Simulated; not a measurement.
# K4O8Pr4, PBE: a self-consistent calculation at fixed positions

Program: an electronic-structure code (development build), plane waves with its own PAW datasets. The cell is disordered. It was generated, and needn't be a real material.

## Input

Lengths are in Å, energies in eV and positions fractional. Keys for the starting density, mixing and convergence are left out.

```yaml
crystal:
  lattice:
    - [6.298078, -0.698352, 0.059054]
    - [0.165232, 6.707149, -0.669977]
    - [1.139668, 1.448468, 7.474069]
  atoms:
    - { symbol: K, position: [0.821729, 0.956996, 0.381894] }
    - { symbol: K, position: [0.574738, 0.289526, 0.138512] }
    - { symbol: K, position: [0.162397, 0.331428, 0.863454] }
    - { symbol: K, position: [0.319899, 0.836374, 0.300322] }
    - { symbol: O, position: [0.250769, 0.506106, 0.121296] }
    - { symbol: O, position: [0.46884, 0.865943, 0.580363] }
    - { symbol: O, position: [0.625049, 0.032851, 0.669913] }
    - { symbol: O, position: [0.829502, 0.468509, 0.31004] }
    - { symbol: O, position: [0.460448, 0.113217, 0.888136] }
    - { symbol: O, position: [0.306695, 0.644087, 0.631205] }
    - { symbol: O, position: [0.175336, 0.961967, 0.024842] }
    - { symbol: O, position: [0.299386, 0.046184, 0.554882] }
    - { symbol: Pr, position: [0.483295, 0.744724, 0.894813] }
    - { symbol: Pr, position: [0.155823, 0.355322, 0.431263] }
    - { symbol: Pr, position: [0.010563, 0.837438, 0.769343] }
    - { symbol: Pr, position: [0.710715, 0.392817, 0.697872] }
kpoints:
  mp_grid: { grid: [3, 3, 3], shift: [0.0, 0.0, 0.5] }
magnetization:
  spin_polarized: false
scf:
  occupations: { method: fermi_dirac }
  lower_state_search: "off"
hamiltonian:
  pseudopotentials: { kind: paw }
  xc: pbe
basis:
  ecutwfc: 420
```

## Result

- Free energy: -38420.3416 eV per cell, -2401.2713 eV per atom (its zero depends on the PAW datasets)
- Energy extrapolated to zero smearing: -38419.4736 eV per cell
- Valence electrons: 136
- k-points at the start of the run: 14
- Spin: not polarised

Electrons near each atom are the smooth valence density's integral over a sphere (radii in Å: K 1.40, O 0.95, Pr 1.40). The spheres may overlap, only waves up to 11 Å⁻¹ are summed, and the values aren't ionic charges.

| Atom | Electrons |
|---|---|
| K 1 | 7.90 |
| K 2 | 7.96 |
| K 3 | 7.99 |
| K 4 | 7.97 |
| O 5 | 5.54 |
| O 6 | 5.51 |
| O 7 | 5.52 |
| O 8 | 5.43 |
| O 9 | 5.48 |
| O 10 | 5.54 |
| O 11 | 5.47 |
| O 12 | 5.53 |
| Pr 13 | 10.50 |
| Pr 14 | 10.43 |
| Pr 15 | 10.43 |
| Pr 16 | 10.48 |

Long-wave Fourier components of the smooth valence density, as its integral over the cell times exp(-iG·r), in electrons:

| h k l | d, Å | Re | Im |
|---|---|---|---|
| 0 0 1 | 7.583 | -6.34 | 18.1 |
| 0 1 0 | 6.679 | 5.69 | 1.72 |
| 1 0 0 | 6.247 | -12.7 | -18.4 |
| 0 1 1 | 5.302 | -10.3 | 7.48 |
| 1 0 1 | 5.205 | -8.55 | -12.5 |
| 1 -1 0 | 4.809 | -15.1 | 1.66 |
| 0 1 -1 | 4.764 | 2.79 | -7.90 |
| 1 0 -1 | 4.512 | -4.11 | 1.01 |
| 1 1 0 | 4.350 | 0.62 | -4.66 |
| 1 -1 1 | 4.125 | 8.57 | -8.83 |
| 1 1 1 | 4.086 | 8.49 | 2.90 |
| 1 -1 -1 | 4.000 | 4.61 | -7.41 |
| 0 0 2 | 3.792 | -7.07 | 4.66 |
| 1 1 -1 | 3.522 | 4.75 | 5.85 |

This state isn't known to be the ground state.
